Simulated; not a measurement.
# Be2Si, r2SCANh: a self-consistent calculation at fixed positions

Program: an electronic-structure code (development build), plane waves with its own PAW datasets. The cell is a known structure type with other elements put in, at an estimated volume. It was generated, and needn't be a real material.

## Input

Lengths are in Å, energies in eV and positions fractional. Keys for the starting density, mixing and convergence are left out.

```yaml
crystal:
  lattice:
    - [0.0, 2.635594, 2.635594]
    - [2.635594, 0.0, 2.635594]
    - [2.635594, 2.635594, 0.0]
  atoms:
    - { symbol: Be, position: [0.25, 0.25, 0.25] }
    - { symbol: Be, position: [0.75, 0.75, 0.75] }
    - { symbol: Si, position: [0.0, 0.0, 0.0] }
kpoints:
  mp_grid: { grid: [4, 4, 4], shift: [0, 0, 0] }
magnetization:
  spin_polarized: false
scf:
  occupations: { method: fermi_dirac, width: 0.0671 }
hamiltonian:
  pseudopotentials: { kind: paw }
  xc: r2scanh
basis:
  ecutwfc: 500
```

## Result

The hybrid ran on the mesh above. Its free energy and density were then corrected to a 6×6×6 mesh, by adding the change that an r2SCAN run showed between the two meshes.

- Free energy: -824.8677 eV per cell, -274.9559 eV per atom (its zero depends on the PAW datasets)
- Valence electrons: 8
- k-points at the start of the run: 8
- Spin: not polarised

Electrons near each atom are the smooth valence density's integral over a sphere (radii in Å: Be 1.31, Si 1.40). The spheres may overlap, only waves up to 11 Å⁻¹ are summed, and the values aren't ionic charges.

| Atom | Electrons |
|---|---|
| Be 1 | 2.04 |
| Be 2 | 2.04 |
| Si 3 | 3.80 |

Long-wave Fourier components of the smooth valence density, as its integral over the cell times exp(-iG·r), in electrons:

| h k l | d, Å | Re | Im |
|---|---|---|---|
| 0 0 1 | 3.043 | 1.17 | 0.00 |
| 0 1 0 | 3.043 | 1.17 | 0.00 |
| 1 0 0 | 3.043 | 1.17 | 0.00 |
| 1 1 1 | 3.043 | 1.17 | 0.00 |
| 0 1 -1 | 1.864 | -0.15 | 0.00 |
| 1 0 -1 | 1.864 | -0.15 | 0.00 |
| 1 1 2 | 1.864 | -0.15 | 0.00 |
| 1 2 1 | 1.864 | -0.15 | 0.00 |
| 1 -1 0 | 1.864 | -0.15 | 0.00 |
| 2 1 1 | 1.864 | -0.15 | 0.00 |
| 0 1 2 | 1.589 | -0.26 | 0.00 |
| 0 2 1 | 1.589 | -0.26 | 0.00 |
| 1 0 2 | 1.589 | -0.26 | 0.00 |
| 1 1 -1 | 1.589 | -0.26 | 0.00 |

This state isn't known to be the ground state.
